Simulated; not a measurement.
# Pb2Cl2Sb2, PBE: a self-consistent calculation at fixed positions

Program: an electronic-structure code (development build), plane waves with its own PAW datasets. The cell is a known structure type with other elements put in, at an estimated volume. It was generated, and needn't be a real material.

## Input

Lengths are in Å, energies in eV and positions fractional. Keys for the starting density, mixing and convergence are left out.

```yaml
crystal:
  lattice:
    - [4.44437, 0.0, 0.0]
    - [0.0, 4.44437, 0.0]
    - [0.0, 0.0, 7.834697]
  atoms:
    - { symbol: Pb, position: [0.0, 0.5, 0.205] }
    - { symbol: Pb, position: [0.5, 0.0, 0.795] }
    - { symbol: Cl, position: [0.0, 0.5, 0.65] }
    - { symbol: Cl, position: [0.5, 0.0, 0.35] }
    - { symbol: Sb, position: [0.5, 0.5, 0.0] }
    - { symbol: Sb, position: [0.0, 0.0, 0.0] }
kpoints:
  mp_grid: { grid: [4, 4, 3], shift: [0.0, 0.0, 0.5] }
magnetization:
  spin_polarized: false
scf:
  occupations: { method: fermi_dirac }
  lower_state_search: "off"
hamiltonian:
  pseudopotentials: { kind: paw }
  xc: pbe
basis:
  ecutwfc: 420
```

## Result

- Free energy: -38938.6711 eV per cell, -6489.7785 eV per atom (its zero depends on the PAW datasets)
- Energy extrapolated to zero smearing: -38938.6216 eV per cell
- Valence electrons: 72
- k-points at the start of the run: 12
- Spin: not polarised

Electrons near each atom are the smooth valence density's integral over a sphere (radii in Å: Pb 1.40, Cl 1.28, Sb 1.40). The spheres may overlap, only waves up to 11 Å⁻¹ are summed, and the values aren't ionic charges.

| Atom | Electrons |
|---|---|
| Pb 1 | 12.19 |
| Pb 2 | 12.19 |
| Cl 3 | 6.13 |
| Cl 4 | 6.13 |
| Sb 5 | 13.36 |
| Sb 6 | 13.36 |

Long-wave Fourier components of the smooth valence density, as its integral over the cell times exp(-iG·r), in electrons:

| h k l | d, Å | Re | Im |
|---|---|---|---|
| 0 0 1 | 7.835 | 26.6 | 0.00 |
| 0 0 2 | 3.917 | 2.67 | 0.00 |
| 0 1 1 | 3.866 | 0.00 | 10.2 |
| 0 1 -1 | 3.866 | 0.00 | -10.2 |
| 1 0 1 | 3.866 | 0.00 | -10.2 |
| 1 0 -1 | 3.866 | 0.00 | 10.2 |
| 1 1 0 | 3.143 | -4.69 | 0.00 |
| 1 -1 0 | 3.143 | -4.69 | 0.00 |
| 0 1 2 | 2.939 | 0.00 | 14.4 |
| 0 1 -2 | 2.939 | 0.00 | -14.4 |
| 1 0 2 | 2.939 | 0.00 | -14.4 |
| 1 0 -2 | 2.939 | 0.00 | 14.4 |
| 1 1 1 | 2.917 | 17.2 | 0.00 |
| 1 1 -1 | 2.917 | 17.2 | 0.00 |

This state isn't known to be the ground state.
